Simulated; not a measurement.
# CuMgSb, a composed functional: a self-consistent calculation at fixed positions

Program: an electronic-structure code (development build), plane waves with its own PAW datasets. The cell is a known structure type with other elements put in, at an estimated volume. It was generated, and needn't be a real material.

## Input

Lengths are in Å, energies in eV and positions fractional. Keys for the starting density, mixing and convergence are left out.

```yaml
crystal:
  lattice:
    - [0.0, 3.214067, 3.214067]
    - [3.214067, 0.0, 3.214067]
    - [3.214067, 3.214067, 0.0]
  atoms:
    - { symbol: Cu, position: [0.25, 0.25, 0.25] }
    - { symbol: Mg, position: [0.5, 0.5, 0.5] }
    - { symbol: Sb, position: [0.0, 0.0, 0.0] }
kpoints:
  mp_grid: { grid: [3, 3, 3], shift: [0, 0, 0] }
magnetization:
  spin_polarized: false
scf:
  occupations: { method: fermi_dirac }
hamiltonian:
  pseudopotentials: { kind: paw }
  xc:
    exchange: hjs_pbesol
    correlation: pbesol
    exx: { coeff: 0.198, omega: 0.259 }
basis:
  ecutwfc: 420
```

## Result

The hybrid ran on the mesh above. Its free energy and density were then corrected to a 5×5×5 mesh, by adding the change that a PBEsol run showed between the two meshes.

- Free energy: -14939.7958 eV per cell, -4979.9319 eV per atom (its zero depends on the PAW datasets)
- Valence electrons: 44
- k-points at the start of the run: 4
- Spin: not polarised

Electrons near each atom are the smooth valence density's integral over a sphere (radii in Å: Cu 1.40, Mg 1.40, Sb 1.40). The spheres may overlap, only waves up to 11 Å⁻¹ are summed, and the values aren't ionic charges.

| Atom | Electrons |
|---|---|
| Cu 1 | 18.47 |
| Mg 2 | 8.78 |
| Sb 3 | 13.12 |

Long-wave Fourier components of the smooth valence density, as its integral over the cell times exp(-iG·r), in electrons:

| h k l | d, Å | Re | Im |
|---|---|---|---|
| 0 0 1 | 3.711 | 2.73 | -15.9 |
| 0 1 0 | 3.711 | 2.73 | -15.9 |
| 1 0 0 | 3.711 | 2.73 | -15.9 |
| 1 1 1 | 3.711 | 2.73 | 15.9 |
| 0 1 1 | 3.214 | 1.57 | 0.00 |
| 1 0 1 | 3.214 | 1.57 | 0.00 |
| 1 1 0 | 3.214 | 1.57 | 0.00 |
| 0 1 -1 | 2.273 | 25.4 | 0.00 |
| 1 0 -1 | 2.273 | 25.4 | 0.00 |
| 1 1 2 | 2.273 | 25.4 | 0.00 |
| 1 2 1 | 2.273 | 25.4 | 0.00 |
| 1 -1 0 | 2.273 | 25.4 | 0.00 |
| 2 1 1 | 2.273 | 25.4 | 0.00 |
| 0 1 2 | 1.938 | -0.06 | 11.1 |

This state isn't known to be the ground state.
